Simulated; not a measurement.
# Br4Bi2Ag2, r2SCAN: a self-consistent calculation at fixed positions

Program: an electronic-structure code (development build), plane waves with its own PAW datasets. The cell is a known structure type with other elements put in, at an estimated volume, with no exact symmetry. It was generated, and needn't be a real material.

## Input

Lengths are in Å, energies in eV and positions fractional. Keys for the starting density, mixing and convergence are left out.

```yaml
crystal:
  lattice:
    - [-3.99482014, 3.99547613, 3.6690864]
    - [3.99461027, -3.99563936, 3.66903469]
    - [3.99448961, 3.99530884, -3.66926383]
  atoms:
    - { symbol: Br, position: [0.680552, 0.181126, 0.856894] }
    - { symbol: Br, position: [0.18152, 0.314797, 0.508866] }
    - { symbol: Br, position: [0.316782, 0.819043, 0.138385] }
    - { symbol: Br, position: [0.804291, 0.680547, 0.503307] }
    - { symbol: Bi, position: [0.253109, 0.252457, 0.005662] }
    - { symbol: Bi, position: [0.762499, 0.756353, 0.98955] }
    - { symbol: Ag, position: [0.249456, 0.745663, 0.502102] }
    - { symbol: Ag, position: [0.753745, 0.252788, 0.505785] }
kpoints:
  mp_grid: { grid: [4, 4, 3], shift: [0.0, 0.0, 0.5] }
magnetization:
  spin_polarized: false
scf:
  occupations: { method: fermi_dirac }
  lower_state_search: "off"
hamiltonian:
  pseudopotentials: { kind: paw }
  xc: r2scan
basis:
  ecutwfc: 500
```

## Result

- Free energy: -51202.4386 eV per cell, -6400.3048 eV per atom (its zero depends on the PAW datasets)
- Energy extrapolated to zero smearing: -51202.3750 eV per cell
- Valence electrons: 96
- k-points at the start of the run: 26
- Spin: not polarised

Electrons near each atom are the smooth valence density's integral over a sphere (radii in Å: Br 1.40, Bi 1.40, Ag 1.40). The spheres may overlap, only waves up to 11 Å⁻¹ are summed, and the values aren't ionic charges.

| Atom | Electrons |
|---|---|
| Br 1 | 6.05 |
| Br 2 | 6.04 |
| Br 3 | 6.04 |
| Br 4 | 6.03 |
| Bi 5 | 12.56 |
| Bi 6 | 12.56 |
| Ag 7 | 17.88 |
| Ag 8 | 17.91 |

Long-wave Fourier components of the smooth valence density, as its integral over the cell times exp(-iG·r), in electrons:

| h k l | d, Å | Re | Im |
|---|---|---|---|
| 1 -1 0 | 5.650 | -12.6 | 0.12 |
| 0 0 1 | 5.649 | -13.2 | 1.71 |
| 0 1 -1 | 5.405 | 1.39 | 0.24 |
| 1 0 0 | 5.405 | 0.73 | 0.10 |
| 1 0 -1 | 5.404 | 2.38 | -0.50 |
| 0 1 0 | 5.404 | -0.32 | -0.09 |
| 1 -1 1 | 3.995 | 38.4 | -1.40 |
| 1 -1 -1 | 3.994 | 38.7 | -0.79 |
| 1 1 -1 | 3.669 | -31.5 | 1.85 |
| 1 -2 1 | 3.213 | 9.02 | -0.01 |
| 2 -1 0 | 3.213 | 9.26 | 0.44 |
| 0 1 -2 | 3.213 | -6.69 | -0.15 |
| 1 0 1 | 3.213 | -9.50 | -0.13 |
| 2 -1 -1 | 3.212 | -7.35 | -0.81 |

This state isn't known to be the ground state.
